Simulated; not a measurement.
# Ni2SrSb2, PBE: a self-consistent calculation at fixed positions

Program: an electronic-structure code (development build), plane waves with its own PAW datasets. The cell is a slab in vacuum. It was generated, and needn't be a real material.

## Input

Lengths are in Å, energies in eV and positions fractional. Keys for the starting density, mixing and convergence are left out.

```yaml
crystal:
  lattice:
    - [4.487043, 0.0, 0.0]
    - [-0.110554, -4.44848, 0.0]
    - [0.0, 0.0, 13.487252]
  atoms:
    - { symbol: Ni, position: [0.318371, 0.844686, 0.037061] }
    - { symbol: Ni, position: [0.825379, 0.274249, 0.030405] }
    - { symbol: Sr, position: [0.374403, 0.294381, 0.251752] }
    - { symbol: Sb, position: [0.890875, 0.741525, 0.346523] }
    - { symbol: Sb, position: [0.85092, 0.684301, 0.155874] }
kpoints:
  mp_grid: { grid: [4, 4, 1], shift: [0.0, 0.0, 0.0] }
magnetization:
  spin_polarized: false
scf:
  occupations: { method: fermi_dirac }
  lower_state_search: "off"
hamiltonian:
  pseudopotentials: { kind: paw }
  xc: pbe
basis:
  ecutwfc: 420
```

## Result

- Free energy: -28190.0769 eV per cell, -5638.0154 eV per atom (its zero depends on the PAW datasets)
- Energy extrapolated to zero smearing: -28189.9828 eV per cell
- Valence electrons: 76
- k-points at the start of the run: 10
- Spin: not polarised

Electrons near each atom are the smooth valence density's integral over a sphere (radii in Å: Ni 1.38, Sr 1.40, Sb 1.40). The spheres may overlap, only waves up to 11 Å⁻¹ are summed, and the values aren't ionic charges.

| Atom | Electrons |
|---|---|
| Ni 1 | 17.04 |
| Ni 2 | 17.12 |
| Sr 3 | 8.08 |
| Sb 4 | 13.19 |
| Sb 5 | 13.26 |

Long-wave Fourier components of the smooth valence density, as the integral over the cell of the density times exp(-iG·r), in electrons:

| h k l | d, Å | Re | Im |
|---|---|---|---|
| 0 0 1 | 13.487 | 34.3 | -40.9 |
| 0 0 2 | 6.744 | 12.9 | -13.6 |
| 0 0 3 | 4.496 | 25.4 | -17.3 |
| 1 0 0 | 4.486 | 11.7 | 11.5 |
| 0 1 0 | 4.449 | -0.66 | 13.1 |
| 1 0 1 | 4.256 | 7.63 | -7.21 |
| 1 0 -1 | 4.256 | -8.74 | 8.82 |
| 0 1 1 | 4.225 | 15.6 | 1.23 |
| 0 1 -1 | 4.225 | -7.65 | -7.60 |
| 1 0 2 | 3.735 | 0.12 | 0.82 |
| 1 0 -2 | 3.735 | -0.87 | -3.29 |
| 0 1 2 | 3.713 | 7.83 | -4.04 |
| 0 1 -2 | 3.713 | 9.55 | -4.77 |
| 0 0 4 | 3.372 | 9.71 | -21.6 |

This state isn't known to be the ground state. Spin polarisation was switched off, and a magnetic state may lie much lower.
